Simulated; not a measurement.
# SbMn2Na3O6, PBE: a self-consistent calculation at fixed positions

Program: an electronic-structure code (development build), plane waves with its own PAW datasets. The cell is a slab in vacuum. It was generated, and needn't be a real material.

## Input

Lengths are in Å, energies in eV and positions fractional. Keys for the starting density, mixing and convergence are left out.

```yaml
crystal:
  lattice:
    - [5.753709, 0.0, 0.0]
    - [0.768831, -5.485656, 0.0]
    - [0.0, 0.0, 20.98541849]
  atoms:
    - { symbol: Sb, position: [0.127351, 0.246119, 0.51505416] }
    - { symbol: Mn, position: [0.069064, 0.762726, 0.44085033] }
    - { symbol: Mn, position: [0.224066, 0.732245, 0.58622241] }
    - { symbol: Na, position: [0.525892, 0.025726, 0.40504315] }
    - { symbol: Na, position: [0.604629, 0.527473, 0.47449805] }
    - { symbol: Na, position: [0.68807, 0.008038, 0.55045079] }
    - { symbol: O, position: [0.265745, 0.381129, 0.43302824] }
    - { symbol: O, position: [0.926591, 0.599789, 0.5243273] }
    - { symbol: O, position: [0.036743, 0.097623, 0.59495685] }
    - { symbol: O, position: [0.327456, 0.926874, 0.49954349] }
    - { symbol: O, position: [0.87812, 0.14906, 0.45969915] }
    - { symbol: O, position: [0.392188, 0.388344, 0.56423134] }
kpoints:
  mp_grid: { grid: [3, 4, 1], shift: [0.5, 0.0, 0.0] }
magnetization:
  spin_polarized: true
scf:
  occupations: { method: gaussian, width: 0.0768 }
hamiltonian:
  pseudopotentials: { kind: paw }
  xc: pbe
efield:
  axis: 3
  dipole_correction: true
basis:
  ecutwfc: 420
```

## Result

- Free energy: -22145.1257 eV per cell, -1845.4271 eV per atom (its zero depends on the PAW datasets)
- Energy extrapolated to zero smearing: -22145.1257 eV per cell
- Valence electrons: 108
- k-points at the start of the run: 7
- Spin: collinear
- Total spin moment of the cell: about 0.0 μB

Electrons near each atom are the smooth valence density's integral over a sphere (radii in Å: Sb 1.40, Mn 1.40, Na 1.40, O 0.95). The spheres may overlap, only waves up to 11 Å⁻¹ are summed, and the values aren't ionic charges. The spin moments are the program's own, from other spheres that don't overlap.

| Atom | Electrons | Spin moment, μB |
|---|---|---|
| Sb 1 | 13.73 | 0.00 |
| Mn 2 | 13.91 | -3.89 |
| Mn 3 | 13.95 | 3.86 |
| Na 4 | 8.27 | 0.00 |
| Na 5 | 8.45 | 0.00 |
| Na 6 | 8.37 | 0.00 |
| O 7 | 5.59 | 0.00 |
| O 8 | 5.61 | -0.06 |
| O 9 | 5.63 | 0.01 |
| O 10 | 5.69 | -0.03 |
| O 11 | 5.65 | 0.01 |
| O 12 | 5.61 | 0.03 |

Long-wave Fourier components of the smooth valence density, as its integral over the cell times exp(-iG·r), in electrons:

| h k l | d, Å | Re | Im |
|---|---|---|---|
| 0 0 1 | 20.985 | -99.5 | 2.78 |
| 0 0 2 | 10.493 | 76.6 | -4.31 |
| 0 0 3 | 6.995 | -46.1 | 3.90 |
| 1 0 0 | 5.698 | 12.7 | -22.9 |
| 1 0 1 | 5.499 | -7.17 | 23.5 |
| 1 0 -1 | 5.499 | -17.1 | 16.9 |
| 0 1 0 | 5.486 | 7.62 | 3.52 |
| 0 1 1 | 5.307 | -7.05 | -3.12 |
| 0 1 -1 | 5.307 | -4.91 | -1.89 |
| 0 0 4 | 5.246 | 16.2 | -1.78 |
| 1 0 2 | 5.007 | 2.67 | -17.7 |
| 1 0 -2 | 5.007 | 18.6 | -8.35 |
| 0 1 2 | 4.861 | 3.00 | 0.42 |
| 0 1 -2 | 4.861 | 0.50 | -0.92 |

This state isn't known to be the ground state.
